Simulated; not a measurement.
# Ti4O6, PBE: a self-consistent calculation at fixed positions

Program: an electronic-structure code (development build), plane waves with its own PAW datasets. The cell is disordered. It was generated, and needn't be a real material.

## Input

Lengths are in Å, energies in eV and positions fractional. Keys for the starting density, mixing and convergence are left out.

```yaml
crystal:
  lattice:
    - [4.483666, -0.870262, -0.855983]
    - [0.19352, 5.764235, -0.289097]
    - [-0.257343, -0.968838, 4.601261]
  atoms:
    - { symbol: Ti, position: [0.987284, 0.736169, 0.164299] }
    - { symbol: Ti, position: [0.646853, 0.006818, 0.829822] }
    - { symbol: Ti, position: [0.552324, 0.550497, 0.451984] }
    - { symbol: Ti, position: [0.204747, 0.285009, 0.882644] }
    - { symbol: O, position: [0.485763, 0.897775, 0.297504] }
    - { symbol: O, position: [0.601797, 0.176373, 0.286707] }
    - { symbol: O, position: [0.910076, 0.097507, 0.423946] }
    - { symbol: O, position: [0.165036, 0.673621, 0.74108] }
    - { symbol: O, position: [0.292663, 0.137899, 0.421429] }
    - { symbol: O, position: [0.483245, 0.678896, 0.986257] }
kpoints:
  mp_grid: { grid: [4, 4, 4], shift: [0.5, 0.0, 0.5] }
magnetization:
  spin_polarized: false
scf:
  occupations: { method: fermi_dirac }
  lower_state_search: "off"
hamiltonian:
  pseudopotentials: { kind: paw }
  xc: pbe
basis:
  ecutwfc: 420
```

## Result

- Free energy: -13386.3474 eV per cell, -1338.6347 eV per atom (its zero depends on the PAW datasets)
- Energy extrapolated to zero smearing: -13386.1883 eV per cell
- Valence electrons: 84
- k-points at the start of the run: 32
- Spin: not polarised

Electrons near each atom are the smooth valence density's integral over a sphere (radii in Å: Ti 1.40, O 0.95). The spheres may overlap, only waves up to 11 Å⁻¹ are summed, and the values aren't ionic charges.

| Atom | Electrons |
|---|---|
| Ti 1 | 10.75 |
| Ti 2 | 10.85 |
| Ti 3 | 10.81 |
| Ti 4 | 10.80 |
| O 5 | 5.66 |
| O 6 | 5.67 |
| O 7 | 5.59 |
| O 8 | 5.50 |
| O 9 | 5.57 |
| O 10 | 5.62 |

Long-wave Fourier components of the smooth valence density, as its integral over the cell times exp(-iG·r), in electrons:

| h k l | d, Å | Re | Im |
|---|---|---|---|
| 0 1 0 | 5.463 | 7.21 | 3.74 |
| 1 0 0 | 4.461 | -11.1 | -2.36 |
| 0 0 1 | 4.417 | 0.26 | -5.46 |
| 0 1 -1 | 4.066 | -4.72 | 7.72 |
| 1 -1 0 | 3.867 | 3.40 | 7.34 |
| 1 0 -1 | 3.605 | -0.51 | -5.35 |
| 1 1 0 | 3.152 | -4.41 | 7.91 |
| 1 1 -1 | 3.115 | -8.04 | 13.2 |
| 0 1 1 | 3.028 | 3.50 | 2.75 |
| 1 -1 -1 | 2.913 | 8.46 | 5.67 |
| 1 -1 1 | 2.906 | -17.2 | 4.20 |
| 1 0 1 | 2.816 | 10.2 | -1.57 |
| 0 2 0 | 2.731 | -6.14 | -16.3 |
| 0 2 -1 | 2.704 | -9.58 | 4.47 |

This state isn't known to be the ground state.
